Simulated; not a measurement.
# Zr2Ge2Sc6, PBE: a self-consistent calculation at fixed positions

Program: an electronic-structure code (development build), plane waves with its own PAW datasets. The cell is a known structure type with other elements put in, at an estimated volume. It was generated, and needn't be a real material.

## Input

Lengths are in Å, energies in eV and positions fractional. Keys for the starting density, mixing and convergence are left out.

```yaml
crystal:
  lattice:
    - [6.232214, 0.0, 0.0]
    - [-3.116107, 5.397263, 0.0]
    - [-3.116107, 1.799088, 5.933789]
  atoms:
    - { symbol: Zr, position: [0.36388, 0.63612, 0.09164] }
    - { symbol: Zr, position: [0.63612, 0.36388, 0.90836] }
    - { symbol: Ge, position: [0.15687, 0.84313, 0.47061] }
    - { symbol: Ge, position: [0.84313, 0.15687, 0.52939] }
    - { symbol: Sc, position: [0.5599, 0.796, 0.7221] }
    - { symbol: Sc, position: [0.204, 0.0418, 0.7221] }
    - { symbol: Sc, position: [0.9582, 0.4401, 0.7221] }
    - { symbol: Sc, position: [0.4401, 0.204, 0.2779] }
    - { symbol: Sc, position: [0.796, 0.9582, 0.2779] }
    - { symbol: Sc, position: [0.0418, 0.5599, 0.2779] }
kpoints:
  mp_grid: { grid: [4, 4, 3], shift: [0.0, 0.0, 0.0] }
magnetization:
  spin_polarized: false
scf:
  occupations: { method: fermi_dirac }
  lower_state_search: "off"
hamiltonian:
  pseudopotentials: { kind: paw }
  xc: pbe
basis:
  ecutwfc: 420
```

## Result

- Free energy: -29764.2185 eV per cell, -2976.4218 eV per atom (its zero depends on the PAW datasets)
- Energy extrapolated to zero smearing: -29764.0202 eV per cell
- Valence electrons: 118
- k-points at the start of the run: 26
- Spin: not polarised

Electrons near each atom are the smooth valence density's integral over a sphere (radii in Å: Zr 1.40, Ge 1.40, Sc 1.40). The spheres may overlap, only waves up to 11 Å⁻¹ are summed, and the values aren't ionic charges.

| Atom | Electrons |
|---|---|
| Zr 1 | 10.37 |
| Zr 2 | 10.37 |
| Ge 3 | 13.96 |
| Ge 4 | 13.96 |
| Sc 5 | 9.99 |
| Sc 6 | 9.99 |
| Sc 7 | 9.99 |
| Sc 8 | 9.99 |
| Sc 9 | 9.99 |
| Sc 10 | 9.99 |

Long-wave Fourier components of the smooth valence density, as its integral over the cell times exp(-iG·r), in electrons:

| h k l | d, Å | Re | Im |
|---|---|---|---|
| 0 0 1 | 5.934 | -18.1 | 0.00 |
| 0 1 0 | 5.165 | 7.12 | 0.00 |
| 1 0 0 | 5.165 | 7.12 | 0.00 |
| 1 -1 -1 | 5.165 | 7.12 | 0.00 |
| 0 1 1 | 4.615 | -18.2 | 0.00 |
| 1 0 -1 | 4.615 | -18.2 | 0.00 |
| 1 -1 0 | 4.615 | -18.2 | 0.00 |
| 0 1 -1 | 3.434 | -24.0 | 0.00 |
| 1 0 1 | 3.434 | -24.0 | 0.00 |
| 1 -1 -2 | 3.434 | -24.0 | 0.00 |
| 1 1 0 | 3.116 | 14.1 | 0.00 |
| 1 -2 -1 | 3.116 | 14.1 | 0.00 |
| 2 -1 -1 | 3.116 | 14.1 | 0.00 |
| 0 1 2 | 2.972 | 6.63 | 0.00 |

This state isn't known to be the ground state.
